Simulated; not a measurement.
# GaRb2AuO, PBE: a self-consistent calculation at fixed positions

Program: an electronic-structure code (development build), plane waves with its own PAW datasets. The cell is a crystal's, with a point defect. It was generated, and needn't be a real material.

## Input

Lengths are in Å, energies in eV and positions fractional. Keys for the starting density, mixing and convergence are left out.

```yaml
crystal:
  lattice:
    - [5.120304, -0.123647, 0.083286]
    - [-0.123647, 5.111807, -0.008306]
    - [0.083286, -0.008306, 5.286233]
  atoms:
    - { symbol: Ga, position: [0.512324, 0.488297, 0.007265] }
    - { symbol: Rb, position: [0.991346, 0.502608, 0.508061] }
    - { symbol: Rb, position: [0.492905, 0.985252, 0.502094] }
    - { symbol: Au, position: [0.959631, 0.991123, 0.980725] }
    - { symbol: O, position: [0.517807, 0.492924, 0.483773] }
kpoints:
  mp_grid: { grid: [4, 4, 4], shift: [0.5, 0.0, 0.5] }
magnetization:
  spin_polarized: false
scf:
  occupations: { method: fermi_dirac }
hamiltonian:
  pseudopotentials: { kind: paw }
  xc: pbe
basis:
  ecutwfc: 420
```

## Result

- Free energy: -24033.6726 eV per cell, -4806.7345 eV per atom (its zero depends on the PAW datasets)
- Energy extrapolated to zero smearing: -24033.6542 eV per cell
- Valence electrons: 56
- k-points at the start of the run: 32
- Spin: not polarised

Electrons near each atom are the smooth valence density's integral over a sphere (radii in Å: Ga 1.40, Rb 1.40, Au 1.40, O 0.95). The spheres may overlap, only waves up to 11 Å⁻¹ are summed, and the values aren't ionic charges.

| Atom | Electrons |
|---|---|
| Ga 1 | 11.50 |
| Rb 2 | 7.55 |
| Rb 3 | 7.55 |
| Au 4 | 17.72 |
| O 5 | 5.53 |

Long-wave Fourier components of the smooth valence density, as its integral over the cell times exp(-iG·r), in electrons:

| h k l | d, Å | Re | Im |
|---|---|---|---|
| 0 0 1 | 5.284 | 8.12 | 1.32 |
| 1 0 0 | 5.114 | -1.32 | 5.58 |
| 0 1 0 | 5.107 | -0.90 | 0.54 |
| 1 0 1 | 3.735 | 8.26 | 6.42 |
| 1 -1 0 | 3.704 | 18.0 | 0.30 |
| 0 1 -1 | 3.676 | 9.09 | -2.74 |
| 0 1 1 | 3.669 | 8.75 | 2.13 |
| 1 0 -1 | 3.618 | 8.70 | 0.81 |
| 1 1 0 | 3.530 | 17.5 | 2.85 |
| 1 -1 1 | 3.069 | 24.3 | 2.07 |
| 1 -1 -1 | 2.999 | 24.6 | 1.47 |
| 1 1 1 | 2.963 | 23.2 | 4.72 |
| 1 1 -1 | 2.908 | 23.7 | 4.20 |
| 0 0 2 | 2.642 | 29.4 | 2.16 |

This state isn't known to be the ground state.
